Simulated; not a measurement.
# S2Tl4, PBE: a self-consistent calculation at fixed positions

Program: an electronic-structure code (development build), plane waves with its own PAW datasets. The cell is strained, with displaced atoms. It was generated, and needn't be a real material.

## Input

Lengths are in Å, energies in eV and positions fractional. Keys for the starting density, mixing and convergence are left out.

```yaml
crystal:
  lattice:
    - [5.879863, 0.046641, 0.077694]
    - [-2.899539, 5.032357, -0.086039]
    - [0.101493, -0.071185, 8.088813]
  atoms:
    - { symbol: S, position: [0.294685, 0.670881, 0.266871] }
    - { symbol: S, position: [0.639997, 0.296297, 0.741953] }
    - { symbol: Tl, position: [0.043687, 0.951821, 0.020717] }
    - { symbol: Tl, position: [0.001449, 0.022434, 0.48675] }
    - { symbol: Tl, position: [0.672098, 0.352858, 0.276124] }
    - { symbol: Tl, position: [0.380158, 0.663701, 0.710782] }
kpoints:
  mp_grid: { grid: [4, 4, 3], shift: [0.5, 0.0, 0.0] }
magnetization:
  spin_polarized: false
scf:
  occupations: { method: fermi_dirac }
  lower_state_search: "off"
hamiltonian:
  pseudopotentials: { kind: paw }
  xc: pbe
basis:
  ecutwfc: 420
```

## Result

- Free energy: -47580.7350 eV per cell, -7930.1225 eV per atom (its zero depends on the PAW datasets)
- Energy extrapolated to zero smearing: -47580.7308 eV per cell
- Valence electrons: 64
- k-points at the start of the run: 24
- Spin: not polarised

Electrons near each atom are the smooth valence density's integral over a sphere (radii in Å: S 1.32, Tl 1.40). The spheres may overlap, only waves up to 11 Å⁻¹ are summed, and the values aren't ionic charges.

| Atom | Electrons |
|---|---|
| S 1 | 5.02 |
| S 2 | 5.00 |
| Tl 3 | 11.08 |
| Tl 4 | 11.09 |
| Tl 5 | 11.11 |
| Tl 6 | 11.11 |

Long-wave Fourier components of the smooth valence density, as its integral over the cell times exp(-iG·r), in electrons:

| h k l | d, Å | Re | Im |
|---|---|---|---|
| 0 0 1 | 8.086 | -5.69 | -2.62 |
| 1 0 0 | 5.118 | 3.27 | -1.75 |
| 0 1 0 | 5.055 | 4.60 | 1.77 |
| 1 -1 0 | 5.046 | 5.96 | -4.04 |
| 1 0 1 | 4.351 | 8.85 | -7.62 |
| 1 -1 1 | 4.343 | -11.1 | -6.32 |
| 0 1 -1 | 4.322 | 8.97 | 3.35 |
| 1 0 -1 | 4.299 | -4.39 | 3.77 |
| 0 1 1 | 4.251 | -5.03 | 2.80 |
| 1 -1 -1 | 4.221 | 11.2 | -7.85 |
| 0 0 2 | 4.043 | -6.71 | -1.73 |
| 1 -1 2 | 3.205 | 24.8 | -3.42 |
| 1 0 2 | 3.193 | 20.5 | -2.30 |
| 0 1 -2 | 3.186 | 18.8 | 1.78 |

This state isn't known to be the ground state.
